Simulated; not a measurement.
# Rh4Fe2, a composed functional: a self-consistent calculation at fixed positions

Program: an electronic-structure code (development build), plane waves with its own PAW datasets. The cell is a known structure type with other elements put in, at an estimated volume. It was generated, and needn't be a real material.

## Input

Lengths are in Å, energies in eV and positions fractional. Keys for the starting density, mixing and convergence are left out.

```yaml
crystal:
  lattice:
    - [0.0, 3.376875, 3.376875]
    - [3.376875, 0.0, 3.376875]
    - [3.376875, 3.376875, 0.0]
  atoms:
    - { symbol: Rh, position: [0.625, 0.625, 0.625] }
    - { symbol: Rh, position: [0.125, 0.625, 0.625] }
    - { symbol: Rh, position: [0.625, 0.625, 0.125] }
    - { symbol: Rh, position: [0.625, 0.125, 0.625] }
    - { symbol: Fe, position: [0.0, 0.0, 0.0] }
    - { symbol: Fe, position: [0.25, 0.25, 0.25] }
kpoints:
  mp_grid: { grid: [3, 3, 3], shift: [0, 0, 0] }
magnetization:
  spin_polarized: false
scf:
  occupations: { method: fermi_dirac }
hamiltonian:
  pseudopotentials: { kind: paw }
  xc:
    exchange: hjs_pbesol
    correlation: pbesol
    exx: { coeff: 0.281, omega: 0.286 }
basis:
  ecutwfc: 420
```

## Result

The hybrid ran on the mesh above. Its free energy and density were then corrected to a 5×5×5 mesh, by adding the change that a PBEsol run showed between the two meshes.

- Free energy: -34348.5689 eV per cell, -5724.7615 eV per atom (its zero depends on the PAW datasets)
- Valence electrons: 100
- k-points at the start of the run: 4
- Spin: not polarised

Electrons near each atom are the smooth valence density's integral over a sphere (radii in Å: Rh 1.40, Fe 1.40). The spheres may overlap, only waves up to 11 Å⁻¹ are summed, and the values aren't ionic charges.

| Atom | Electrons |
|---|---|
| Rh 1 | 17.11 |
| Rh 2 | 17.11 |
| Rh 3 | 17.11 |
| Rh 4 | 17.11 |
| Fe 5 | 15.45 |
| Fe 6 | 15.45 |

Long-wave Fourier components of the smooth valence density, as its integral over the cell times exp(-iG·r), in electrons:

| h k l | d, Å | Re | Im |
|---|---|---|---|
| 1 1 1 | 3.899 | -5.12 | -5.12 |
| 0 0 1 | 3.899 | -5.12 | 5.12 |
| 0 1 0 | 3.899 | -5.12 | 5.12 |
| 1 0 0 | 3.899 | -5.12 | 5.12 |
| 0 1 -1 | 2.388 | 19.4 | 0.00 |
| 1 0 -1 | 2.388 | 19.4 | 0.00 |
| 1 1 2 | 2.388 | 19.4 | 0.00 |
| 1 2 1 | 2.388 | 19.4 | 0.00 |
| 1 -1 0 | 2.388 | 19.4 | 0.00 |
| 2 1 1 | 2.388 | 19.4 | 0.00 |
| 0 1 2 | 2.036 | 18.2 | 18.2 |
| 0 2 1 | 2.036 | 18.2 | 18.2 |
| 1 0 2 | 2.036 | 18.2 | 18.2 |
| 1 2 2 | 2.036 | 18.2 | -18.2 |

This state isn't known to be the ground state.
